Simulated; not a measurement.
# Pb4Na4Ca4, PBEsol: a self-consistent calculation at fixed positions

Program: an electronic-structure code (development build), plane waves with its own PAW datasets. The cell is a known structure type with other elements put in, at an estimated volume. It was generated, and needn't be a real material.

## Input

Lengths are in Å, energies in eV and positions fractional. Keys for the starting density, mixing and convergence are left out.

```yaml
crystal:
  lattice:
    - [8.110489, 0.0, 0.0]
    - [0.0, 4.945978, 0.0]
    - [0.0, 0.0, 9.283836]
  atoms:
    - { symbol: Pb, position: [0.2622, 0.25, 0.3887] }
    - { symbol: Pb, position: [0.2378, 0.75, 0.8887] }
    - { symbol: Pb, position: [0.7622, 0.25, 0.1113] }
    - { symbol: Pb, position: [0.7378, 0.75, 0.6113] }
    - { symbol: Na, position: [0.0218, 0.25, 0.6801] }
    - { symbol: Na, position: [0.4782, 0.75, 0.1801] }
    - { symbol: Na, position: [0.5218, 0.25, 0.8199] }
    - { symbol: Na, position: [0.9782, 0.75, 0.3199] }
    - { symbol: Ca, position: [0.1492, 0.25, 0.0693] }
    - { symbol: Ca, position: [0.3508, 0.75, 0.5693] }
    - { symbol: Ca, position: [0.6492, 0.25, 0.4307] }
    - { symbol: Ca, position: [0.8508, 0.75, 0.9307] }
kpoints:
  mp_grid: { grid: [3, 4, 2], shift: [0.5, 0.5, 0.5] }
magnetization:
  spin_polarized: false
scf:
  occupations: { method: fermi_dirac, width: 0.0118 }
  lower_state_search: "off"
hamiltonian:
  pseudopotentials: { kind: paw }
  xc: pbesol
basis:
  ecutwfc: 420
```

## Result

- Free energy: -60100.6388 eV per cell, -5008.3866 eV per atom (its zero depends on the PAW datasets)
- Energy extrapolated to zero smearing: -60100.6382 eV per cell
- Valence electrons: 132
- k-points at the start of the run: 4
- Spin: not polarised

Electrons near each atom are the smooth valence density's integral over a sphere (radii in Å: Pb 1.40, Na 1.40, Ca 1.40). The spheres may overlap, only waves up to 11 Å⁻¹ are summed, and the values aren't ionic charges.

| Atom | Electrons |
|---|---|
| Pb 1 | 12.16 |
| Pb 2 | 12.16 |
| Pb 3 | 12.16 |
| Pb 4 | 12.16 |
| Na 5 | 8.24 |
| Na 6 | 8.24 |
| Na 7 | 8.24 |
| Na 8 | 8.24 |
| Ca 9 | 8.48 |
| Ca 10 | 8.48 |
| Ca 11 | 8.48 |
| Ca 12 | 8.48 |

Long-wave Fourier components of the smooth valence density, as its integral over the cell times exp(-iG·r), in electrons:

| h k l | d, Å | Re | Im |
|---|---|---|---|
| 1 0 1 | 6.108 | 6.98 | 0.00 |
| 1 0 -1 | 6.108 | 6.98 | 0.00 |
| 0 0 2 | 4.642 | 6.74 | 0.00 |
| 0 1 1 | 4.365 | -11.1 | 0.00 |
| 0 1 -1 | 4.365 | 11.1 | 0.00 |
| 2 0 0 | 4.055 | -18.5 | 0.00 |
| 1 0 2 | 4.029 | 18.1 | 0.00 |
| 1 0 -2 | 4.029 | -18.1 | 0.00 |
| 1 1 1 | 3.844 | 10.8 | 0.00 |
| 1 1 -1 | 3.844 | 10.8 | 0.00 |
| 1 -1 1 | 3.844 | -10.8 | 0.00 |
| 1 -1 -1 | 3.844 | -10.8 | 0.00 |
| 2 0 1 | 3.716 | 0.12 | 0.00 |
| 2 0 -1 | 3.716 | -0.12 | 0.00 |

This state isn't known to be the ground state.
